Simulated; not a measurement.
# Pd6Cm2, PBE: a self-consistent calculation at fixed positions

Program: an electronic-structure code (development build), plane waves with its own PAW datasets. The cell is disordered. It was generated, and needn't be a real material.

## Input

Lengths are in Å, energies in eV and positions fractional. Keys for the starting density, mixing and convergence are left out.

```yaml
crystal:
  lattice:
    - [5.630209, 0.114146, 0.419842]
    - [-0.153306, 5.351674, -0.767956]
    - [0.081047, -0.826594, 5.100573]
  atoms:
    - { symbol: Pd, position: [0.317125, 0.569835, 0.282538] }
    - { symbol: Pd, position: [0.633488, 0.522733, 0.863209] }
    - { symbol: Pd, position: [0.329782, 0.073056, 0.122136] }
    - { symbol: Pd, position: [0.857039, 0.530127, 0.336747] }
    - { symbol: Pd, position: [0.590152, 0.956159, 0.460562] }
    - { symbol: Pd, position: [0.012009, 0.132981, 0.520018] }
    - { symbol: Cm, position: [0.809761, 0.036051, 0.984716] }
    - { symbol: Cm, position: [0.158639, 0.612287, 0.811011] }
kpoints:
  mp_grid: { grid: [3, 4, 4], shift: [0.5, 0.0, 0.0] }
magnetization:
  spin_polarized: false
scf:
  occupations: { method: fermi_dirac }
  lower_state_search: "off"
hamiltonian:
  pseudopotentials: { kind: paw }
  xc: pbe
basis:
  ecutwfc: 420
```

## Result

- Free energy: -74219.1213 eV per cell, -9277.3902 eV per atom (its zero depends on the PAW datasets)
- Energy extrapolated to zero smearing: -74218.5185 eV per cell
- Valence electrons: 144
- k-points at the start of the run: 26
- Spin: not polarised

Electrons near each atom are the smooth valence density's integral over a sphere (radii in Å: Pd 1.40, Cm 1.40). The spheres may overlap, only waves up to 11 Å⁻¹ are summed, and the values aren't ionic charges.

| Atom | Electrons |
|---|---|
| Pd 1 | 17.44 |
| Pd 2 | 17.28 |
| Pd 3 | 17.41 |
| Pd 4 | 17.30 |
| Pd 5 | 17.35 |
| Pd 6 | 17.39 |
| Cm 7 | 15.70 |
| Cm 8 | 15.70 |

Long-wave Fourier components of the smooth valence density, as its integral over the cell times exp(-iG·r), in electrons:

| h k l | d, Å | Re | Im |
|---|---|---|---|
| 1 0 0 | 5.626 | 1.02 | 4.48 |
| 0 1 0 | 5.161 | -2.34 | 3.60 |
| 0 0 1 | 4.914 | -0.97 | -14.5 |
| 0 1 -1 | 4.248 | -1.47 | 6.07 |
| 1 0 1 | 3.865 | -18.5 | 2.99 |
| 1 1 0 | 3.817 | -0.06 | -4.44 |
| 1 -1 0 | 3.790 | -5.46 | 13.8 |
| 1 0 -1 | 3.556 | -0.51 | -10.2 |
| 1 -1 1 | 3.504 | 3.53 | -10.7 |
| 1 1 -1 | 3.286 | 15.0 | -7.44 |
| 0 1 1 | 3.124 | -5.95 | -2.59 |
| 2 0 0 | 2.813 | -11.5 | 3.61 |
| 1 1 1 | 2.801 | 5.56 | 22.7 |
| 1 -1 -1 | 2.667 | 6.82 | -21.0 |

This state isn't known to be the ground state.
